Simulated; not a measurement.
# CrSmBr3, r2SCAN: a self-consistent calculation at fixed positions

Program: an electronic-structure code (development build), plane waves with its own PAW datasets. The cell is a known structure type with other elements put in, at an estimated volume. It was generated, and needn't be a real material.

## Input

Lengths are in Å, energies in eV and positions fractional. Keys for the starting density, mixing and convergence are left out.

```yaml
crystal:
  lattice:
    - [5.011332, 0.0, 0.0]
    - [0.0, 5.011332, 0.0]
    - [0.0, 0.0, 5.011332]
  atoms:
    - { symbol: Cr, position: [0.5, 0.5, 0.5] }
    - { symbol: Sm, position: [0.0, 0.0, 0.0] }
    - { symbol: Br, position: [0.5, 0.5, 0.0] }
    - { symbol: Br, position: [0.0, 0.5, 0.5] }
    - { symbol: Br, position: [0.5, 0.0, 0.5] }
kpoints:
  mp_grid: { grid: [4, 4, 4], shift: [0.0, 0.0, 0.0] }
magnetization:
  spin_polarized: false
scf:
  occupations: { method: fermi_dirac }
  lower_state_search: standard
hamiltonian:
  pseudopotentials: { kind: paw }
  xc: r2scan
basis:
  ecutwfc: 500
```

## Result

- Free energy: -20017.5335 eV per cell, -4003.5067 eV per atom (its zero depends on the PAW datasets)
- Energy extrapolated to zero smearing: -20017.4290 eV per cell
- Valence electrons: 51
- k-points at the start of the run: 36 (the crystal's symmetry wasn't imposed)
- Spin: not polarised

Electrons near each atom are the smooth valence density's integral over a sphere (radii in Å: Cr 1.40, Sm 1.40, Br 1.40). The spheres may overlap, only waves up to 11 Å⁻¹ are summed, and the values aren't ionic charges.

| Atom | Electrons |
|---|---|
| Cr 1 | 13.44 |
| Sm 2 | 13.64 |
| Br 3 | 6.23 |
| Br 4 | 6.23 |
| Br 5 | 6.23 |

Long-wave Fourier components of the smooth valence density, as its integral over the cell times exp(-iG·r), in electrons:

| h k l | d, Å | Re | Im |
|---|---|---|---|
| 0 0 1 | 5.011 | -4.85 | 0.00 |
| 0 1 0 | 5.011 | -4.85 | 0.00 |
| 1 0 0 | 5.011 | -4.85 | 0.00 |
| 0 1 1 | 3.543 | 16.7 | 0.00 |
| 0 1 -1 | 3.543 | 16.7 | 0.00 |
| 1 0 1 | 3.543 | 16.7 | 0.00 |
| 1 0 -1 | 3.543 | 16.7 | 0.00 |
| 1 1 0 | 3.543 | 16.7 | 0.00 |
| 1 -1 0 | 3.543 | 16.7 | 0.00 |
| 1 1 1 | 2.893 | 7.32 | 0.00 |
| 1 1 -1 | 2.893 | 7.32 | 0.00 |
| 1 -1 1 | 2.893 | 7.32 | 0.00 |
| 1 -1 -1 | 2.893 | 7.32 | 0.00 |
| 0 0 2 | 2.506 | 21.2 | 0.00 |

This state isn't known to be the ground state.
